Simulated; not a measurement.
# AgYb, PBE: a self-consistent calculation at fixed positions

Program: an electronic-structure code (development build), plane waves with its own PAW datasets. The cell is a known structure type with other elements put in, then strained and with its atoms displaced. It was generated, and needn't be a real material.

## Input

Lengths are in Å, energies in eV and positions fractional. Keys for the starting density, mixing and convergence are left out.

```yaml
crystal:
  lattice:
    - [3.572363, 0.095373, -0.060963]
    - [0.095373, 3.554003, 0.004013]
    - [-0.060963, 0.004013, 3.581583]
  atoms:
    - { symbol: Ag, position: [0.484628, 0.52704, 0.500347] }
    - { symbol: Yb, position: [0.928114, 0.12929, 0.09326] }
kpoints:
  mp_grid: { grid: [5, 5, 5], shift: [0.5, 0.5, 0.5] }
magnetization:
  spin_polarized: false
scf:
  occupations: { method: cold, width: 0.0379 }
  lower_state_search: "off"
hamiltonian:
  pseudopotentials: { kind: paw }
  xc: pbe
basis:
  ecutwfc: 420
```

## Result

- Free energy: -21385.6292 eV per cell, -10692.8146 eV per atom (its zero depends on the PAW datasets)
- Energy extrapolated to zero smearing: -21385.6291 eV per cell
- Valence electrons: 43
- k-points at the start of the run: 63
- Spin: not polarised

Electrons near each atom are the smooth valence density's integral over a sphere (radii in Å: Ag 1.40, Yb 1.40). The spheres may overlap, only waves up to 11 Å⁻¹ are summed, and the values aren't ionic charges.

| Atom | Electrons |
|---|---|
| Ag 1 | 18.21 |
| Yb 2 | 22.18 |

Long-wave Fourier components of the smooth valence density, as its integral over the cell times exp(-iG·r), in electrons:

| h k l | d, Å | Re | Im |
|---|---|---|---|
| 0 0 1 | 3.580 | 0.89 | -9.98 |
| 1 0 0 | 3.567 | 2.15 | 6.52 |
| 0 1 0 | 3.550 | -1.52 | -10.7 |
| 1 1 0 | 2.587 | 25.1 | -6.09 |
| 1 0 -1 | 2.571 | 18.6 | 13.9 |
| 0 1 1 | 2.525 | 13.2 | -16.3 |
| 0 1 -1 | 2.516 | 25.0 | -5.10 |
| 1 0 1 | 2.485 | 25.0 | -0.94 |
| 1 -1 0 | 2.451 | 14.5 | 16.4 |
| 1 1 -1 | 2.119 | 3.49 | 3.48 |
| 1 1 1 | 2.075 | -1.38 | -9.46 |
| 1 -1 -1 | 2.048 | -11.6 | 9.59 |
| 1 -1 1 | 1.999 | 1.35 | 5.36 |
| 0 0 2 | 1.790 | 11.1 | -9.62 |

This state isn't known to be the ground state.
